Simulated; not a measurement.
# Cu4Se3Zr, PBE: a self-consistent calculation at fixed positions

Program: an electronic-structure code (development build), plane waves with its own PAW datasets. The cell is a known structure type with other elements put in, then strained and with its atoms displaced. It was generated, and needn't be a real material.

## Input

Lengths are in Å, energies in eV and positions fractional. Keys for the starting density, mixing and convergence are left out.

```yaml
crystal:
  lattice:
    - [3.965384, -0.000754, -0.016567]
    - [-0.000754, 3.966011, -0.002781]
    - [-0.040068, -0.006727, 9.572316]
  atoms:
    - { symbol: Cu, position: [0.989555, 0.515845, 0.167362] }
    - { symbol: Cu, position: [0.528968, 0.001668, 0.148132] }
    - { symbol: Cu, position: [0.008195, 0.518763, 0.830419] }
    - { symbol: Cu, position: [0.525573, 0.017621, 0.839149] }
    - { symbol: Se, position: [0.515583, 0.498866, 0.984742] }
    - { symbol: Se, position: [0.980316, 0.9923, 0.299368] }
    - { symbol: Se, position: [0.015046, 0.009787, 0.707165] }
    - { symbol: Zr, position: [0.483635, 0.511584, 0.494881] }
kpoints:
  mp_grid: { grid: [5, 5, 2], shift: [0.0, 0.0, 0.0] }
magnetization:
  spin_polarized: false
scf:
  occupations: { method: fermi_dirac }
  lower_state_search: "off"
hamiltonian:
  pseudopotentials: { kind: paw }
  xc: pbe
basis:
  ecutwfc: 420
```

## Result

- Free energy: -47091.0068 eV per cell, -5886.3758 eV per atom (its zero depends on the PAW datasets)
- Energy extrapolated to zero smearing: -47090.9491 eV per cell
- Valence electrons: 136
- k-points at the start of the run: 26
- Spin: not polarised

Electrons near each atom are the smooth valence density's integral over a sphere (radii in Å: Cu 1.40, Se 1.40, Zr 1.40). The spheres may overlap, only waves up to 11 Å⁻¹ are summed, and the values aren't ionic charges.

| Atom | Electrons |
|---|---|
| Cu 1 | 18.63 |
| Cu 2 | 18.60 |
| Cu 3 | 18.78 |
| Cu 4 | 18.78 |
| Se 5 | 15.32 |
| Se 6 | 15.18 |
| Se 7 | 15.23 |
| Zr 8 | 9.68 |

Long-wave Fourier components of the smooth valence density, as its integral over the cell times exp(-iG·r), in electrons:

| h k l | d, Å | Re | Im |
|---|---|---|---|
| 0 0 1 | 9.572 | 34.4 | 2.25 |
| 0 0 2 | 4.786 | -30.5 | 2.84 |
| 0 1 0 | 3.966 | 5.16 | 1.86 |
| 1 0 0 | 3.965 | 5.46 | 6.57 |
| 1 0 -1 | 3.674 | -18.2 | 6.30 |
| 0 1 -1 | 3.666 | -12.0 | 0.30 |
| 0 1 1 | 3.662 | -7.25 | -0.17 |
| 1 0 1 | 3.653 | -9.87 | 3.57 |
| 0 0 3 | 3.191 | -37.1 | -2.57 |
| 1 0 -2 | 3.066 | -40.2 | -0.49 |
| 0 1 -2 | 3.056 | -30.9 | 2.02 |
| 0 1 2 | 3.052 | -29.9 | -2.84 |
| 1 0 2 | 3.041 | -39.1 | -2.80 |
| 1 -1 0 | 2.805 | -19.7 | 0.14 |

This state isn't known to be the ground state.
